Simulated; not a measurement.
# In2Sb4S8Br2, a composed functional: a self-consistent calculation at fixed positions

Program: an electronic-structure code (development build), plane waves with its own PAW datasets. The cell is a known structure type with other elements put in, at an estimated volume, with no exact symmetry. It was generated, and needn't be a real material.

## Input

Lengths are in Å, energies in eV and positions fractional. Keys for the starting density, mixing and convergence are left out.

```yaml
crystal:
  lattice:
    - [0.02099083, 3.89981325, 0.02990108]
    - [10.1604517, -1.89514414, -0.06220833]
    - [-4.39035471, 1.84719931, -10.29361014]
  atoms:
    - { symbol: In, position: [0.340967, 0.102209, 0.433429] }
    - { symbol: In, position: [0.674988, 0.898061, 0.566727] }
    - { symbol: Sb, position: [0.038694, 0.310481, 0.213687] }
    - { symbol: Sb, position: [0.977907, 0.698669, 0.7835] }
    - { symbol: Sb, position: [0.700138, 0.324775, 0.907166] }
    - { symbol: Sb, position: [0.28587, 0.683016, 0.088956] }
    - { symbol: S, position: [0.207739, 0.08371, 0.653801] }
    - { symbol: S, position: [0.784359, 0.921819, 0.344003] }
    - { symbol: S, position: [0.299086, 0.503884, 0.874975] }
    - { symbol: S, position: [0.679051, 0.486034, 0.127321] }
    - { symbol: S, position: [0.104896, 0.173475, 0.975292] }
    - { symbol: S, position: [0.912807, 0.820766, 0.019072] }
    - { symbol: S, position: [0.456259, 0.132382, 0.210793] }
    - { symbol: S, position: [0.528587, 0.862532, 0.781426] }
    - { symbol: Br, position: [0.909567, 0.330195, 0.526592] }
    - { symbol: Br, position: [0.114403, 0.669294, 0.466551] }
kpoints:
  mp_grid: { grid: [5, 2, 2], shift: [0.5, 0.0, 0.0] }
magnetization:
  spin_polarized: false
scf:
  occupations: { method: fermi_dirac }
  lower_state_search: "off"
hamiltonian:
  pseudopotentials: { kind: paw }
  xc:
    exchange: { pbe: { weight: 1.0, kappa: 0.695, mu: 0.2432 } }
    correlation: lyp
basis:
  ecutwfc: 420
```

## Result

- Free energy: -50057.4089 eV per cell, -3128.5881 eV per atom (its zero depends on the PAW datasets)
- Energy extrapolated to zero smearing: -50057.4088 eV per cell
- Valence electrons: 148
- k-points at the start of the run: 12
- Spin: not polarised

Electrons near each atom are the smooth valence density's integral over a sphere (radii in Å: In 1.40, Sb 1.40, S 1.32, Br 1.40). The spheres may overlap, only waves up to 11 Å⁻¹ are summed, and the values aren't ionic charges.

| Atom | Electrons |
|---|---|
| In 1 | 11.40 |
| In 2 | 11.38 |
| Sb 3 | 12.92 |
| Sb 4 | 12.98 |
| Sb 5 | 12.98 |
| Sb 6 | 12.97 |
| S 7 | 5.31 |
| S 8 | 5.31 |
| S 9 | 5.39 |
| S 10 | 5.37 |
| S 11 | 5.26 |
| S 12 | 5.32 |
| S 13 | 5.25 |
| S 14 | 5.32 |
| Br 15 | 6.05 |
| Br 16 | 6.05 |

Long-wave Fourier components of the smooth valence density, as its integral over the cell times exp(-iG·r), in electrons:

| h k l | d, Å | Re | Im |
|---|---|---|---|
| 0 0 1 | 10.328 | 9.81 | 0.20 |
| 0 1 0 | 9.373 | 2.44 | 0.17 |
| 0 1 -1 | 8.861 | -11.9 | -0.22 |
| 0 1 1 | 5.895 | -43.9 | 0.38 |
| 0 1 -2 | 5.518 | -5.39 | 0.46 |
| 0 0 2 | 5.164 | 8.99 | 0.13 |
| 0 2 -1 | 5.072 | -13.2 | 1.96 |
| 0 2 0 | 4.686 | -24.6 | 1.79 |
| 0 2 -2 | 4.431 | 3.54 | -1.49 |
| 0 1 2 | 3.925 | 15.2 | -0.45 |
| 1 0 0 | 3.822 | 10.4 | -2.15 |
| 1 -1 1 | 3.795 | 8.11 | -1.41 |
| 0 2 1 | 3.754 | -20.5 | -0.03 |
| 0 1 -3 | 3.735 | -18.6 | 2.13 |

This state isn't known to be the ground state.
